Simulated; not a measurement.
# MoLuSr2O6, PBEsol +U with spin-orbit coupling: a self-consistent calculation at fixed positions

Program: an electronic-structure code (development build), plane waves with its own PAW datasets. The cell is a known structure type with other elements put in, at an estimated volume. It was generated, and needn't be a real material.

## Input

Lengths are in Å, energies in eV and positions fractional. Keys for the starting density, mixing and convergence are left out.

```yaml
crystal:
  lattice:
    - [0.0, 4.21405749, 4.21405749]
    - [4.21405749, 0.0, 4.21405749]
    - [4.21405749, 4.21405749, 0.0]
  atoms:
    - { symbol: Mo, position: [0.0, 0.0, 0.0] }
    - { symbol: Lu, position: [0.5, 0.5, 0.5] }
    - { symbol: Sr, position: [0.25, 0.25, 0.25] }
    - { symbol: Sr, position: [0.75, 0.75, 0.75] }
    - { symbol: O, position: [0.761031085, 0.238968915, 0.238968915] }
    - { symbol: O, position: [0.238968915, 0.761031085, 0.761031085] }
    - { symbol: O, position: [0.238968915, 0.761031085, 0.238968915] }
    - { symbol: O, position: [0.761031085, 0.238968915, 0.761031085] }
    - { symbol: O, position: [0.238968915, 0.238968915, 0.761031085] }
    - { symbol: O, position: [0.761031085, 0.761031085, 0.238968915] }
kpoints:
  mp_grid: { grid: [4, 4, 4], shift: [0.0, 0.0, 0.0] }
magnetization:
  noncollinear: true
  spin_orbit: true
scf:
  occupations: { method: gaussian, width: 0.0194 }
hamiltonian:
  pseudopotentials: { kind: paw_fr }
  xc: pbesol
  hubbard:
    projectors: all-electron-ortho-atomic
    sites: [{ species: Mo, l: d, u_eff: 3.0 }]
basis:
  ecutwfc: 420
```

## Result

- Free energy: -29886.4670 eV per cell, -2988.6467 eV per atom (its zero depends on the PAW datasets)
- Energy extrapolated to zero smearing: -29886.4664 eV per cell
- Valence electrons: 95
- k-points at the start of the run: 36 (the crystal's symmetry wasn't imposed)
- Spin: spinor wavefunctions, with every site's spin moment under 0.01 μB

Electrons near each atom are the smooth valence density's integral over a sphere (radii in Å: Mo 1.40, Lu 1.40, Sr 1.40, O 0.95). The spheres may overlap, only waves up to 11 Å⁻¹ are summed, and the values aren't ionic charges.

| Atom | Electrons |
|---|---|
| Mo 1 | 13.07 |
| Lu 2 | 23.25 |
| Sr 3 | 7.93 |
| Sr 4 | 7.93 |
| O 5 | 5.65 |
| O 6 | 5.65 |
| O 7 | 5.65 |
| O 8 | 5.65 |
| O 9 | 5.65 |
| O 10 | 5.65 |

Eigenvalues of the Hubbard occupation matrices (spin and orbital together):

- Mo 1 4d: 0.34 0.34 0.37 0.37 0.38 0.38 0.39 0.39 0.61 0.61

Long-wave Fourier components of the smooth valence density, as its integral over the cell times exp(-iG·r), in electrons:

| h k l | d, Å | Re | Im |
|---|---|---|---|
| 0 0 1 | 4.866 | -8.21 | 0.00 |
| 0 1 0 | 4.866 | -8.21 | 0.00 |
| 1 0 0 | 4.866 | -8.21 | 0.00 |
| 1 1 1 | 4.866 | -8.21 | 0.00 |
| 0 1 1 | 4.214 | 27.9 | 0.00 |
| 1 0 1 | 4.214 | 28.0 | 0.00 |
| 1 1 0 | 4.214 | 28.0 | 0.00 |
| 1 2 1 | 2.980 | 24.9 | 0.00 |
| 2 1 1 | 2.980 | 24.9 | 0.00 |
| 0 1 -1 | 2.980 | 24.9 | 0.00 |
| 1 0 -1 | 2.980 | 24.9 | 0.00 |
| 1 1 2 | 2.980 | 24.9 | 0.00 |
| 1 -1 0 | 2.980 | 24.9 | 0.00 |
| 0 1 2 | 2.541 | -9.85 | 0.00 |

A later search on this cell and these settings reached a state 30 meV per atom lower, so the state above isn't the ground state.
